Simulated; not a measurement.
# Ni2I4Li4Cl4, a composed functional: a self-consistent calculation at fixed positions

Program: an electronic-structure code (development build), plane waves with its own PAW datasets. The cell is a stack of two films. It was generated, and needn't be a real material.

## Input

Lengths are in Å, energies in eV and positions fractional. Keys for the starting density, mixing and convergence are left out.

```yaml
crystal:
  lattice:
    - [3.832852, -0.005302, -0.035338]
    - [1.921017, -3.310086, -0.00849]
    - [-0.240002, -0.071985, 25.807]
  atoms:
    - { symbol: Ni, position: [0.395961, 0.028879, 0.13658] }
    - { symbol: Ni, position: [0.048269, 0.73772, 0.410174] }
    - { symbol: I, position: [0.726315, 0.386704, 0.068844] }
    - { symbol: I, position: [0.401793, 0.04102, 0.346221] }
    - { symbol: I, position: [0.057534, 0.717187, 0.204794] }
    - { symbol: I, position: [0.73828, 0.364932, 0.477095] }
    - { symbol: Li, position: [0.057335, 0.953055, 0.592281] }
    - { symbol: Li, position: [0.394434, 0.295728, 0.699127] }
    - { symbol: Li, position: [0.745697, 0.593541, 0.807099] }
    - { symbol: Li, position: [0.065112, 0.957194, 0.917536] }
    - { symbol: Cl, position: [0.741764, 0.620965, 0.643721] }
    - { symbol: Cl, position: [0.094783, 0.93388, 0.753426] }
    - { symbol: Cl, position: [0.39519, 0.288907, 0.860407] }
    - { symbol: Cl, position: [0.713877, 0.617485, 0.972937] }
kpoints:
  mp_grid: { grid: [5, 5, 1], shift: [0.0, 0.5, 0.0] }
magnetization:
  spin_polarized: false
scf:
  occupations: { method: fermi_dirac }
  lower_state_search: "off"
hamiltonian:
  pseudopotentials: { kind: paw }
  xc: { exchange: r2scan, correlation: pbesol }
basis:
  ecutwfc: 500
```

## Result

- Free energy: -47033.4083 eV per cell, -3359.5292 eV per atom (its zero depends on the PAW datasets)
- Energy extrapolated to zero smearing: -47033.2406 eV per cell
- Valence electrons: 144
- k-points at the start of the run: 13
- Spin: not polarised

Electrons near each atom are the smooth valence density's integral over a sphere (radii in Å: Ni 1.38, I 1.40, Li 1.40, Cl 1.28). The spheres may overlap, only waves up to 11 Å⁻¹ are summed, and the values aren't ionic charges.

| Atom | Electrons |
|---|---|
| Ni 1 | 17.16 |
| Ni 2 | 17.25 |
| I 3 | 15.04 |
| I 4 | 15.09 |
| I 5 | 15.06 |
| I 6 | 15.12 |
| Li 7 | 2.39 |
| Li 8 | 2.54 |
| Li 9 | 2.56 |
| Li 10 | 2.50 |
| Cl 11 | 6.29 |
| Cl 12 | 6.29 |
| Cl 13 | 6.29 |
| Cl 14 | 6.27 |

Long-wave Fourier components of the smooth valence density, as its integral over the cell times exp(-iG·r), in electrons:

| h k l | d, Å | Re | Im |
|---|---|---|---|
| 0 0 1 | 25.803 | -2.29 | -35.2 |
| 0 0 2 | 12.902 | 6.77 | -0.04 |
| 0 0 3 | 8.601 | -13.4 | -36.5 |
| 0 0 4 | 6.451 | -23.4 | 19.1 |
| 0 0 5 | 5.161 | 6.26 | 0.92 |
| 0 0 6 | 4.301 | 3.49 | -0.29 |
| 0 0 7 | 3.686 | -14.2 | -6.98 |
| 1 1 0 | 3.320 | -1.21 | -3.19 |
| 1 0 0 | 3.312 | 2.18 | 1.14 |
| 0 1 0 | 3.307 | 4.05 | 7.62 |
| 1 1 -1 | 3.299 | -13.9 | -21.6 |
| 1 0 -1 | 3.293 | -2.58 | -0.51 |
| 1 1 1 | 3.288 | -0.42 | -0.36 |
| 0 1 1 | 3.283 | 9.51 | -19.9 |

This state isn't known to be the ground state.
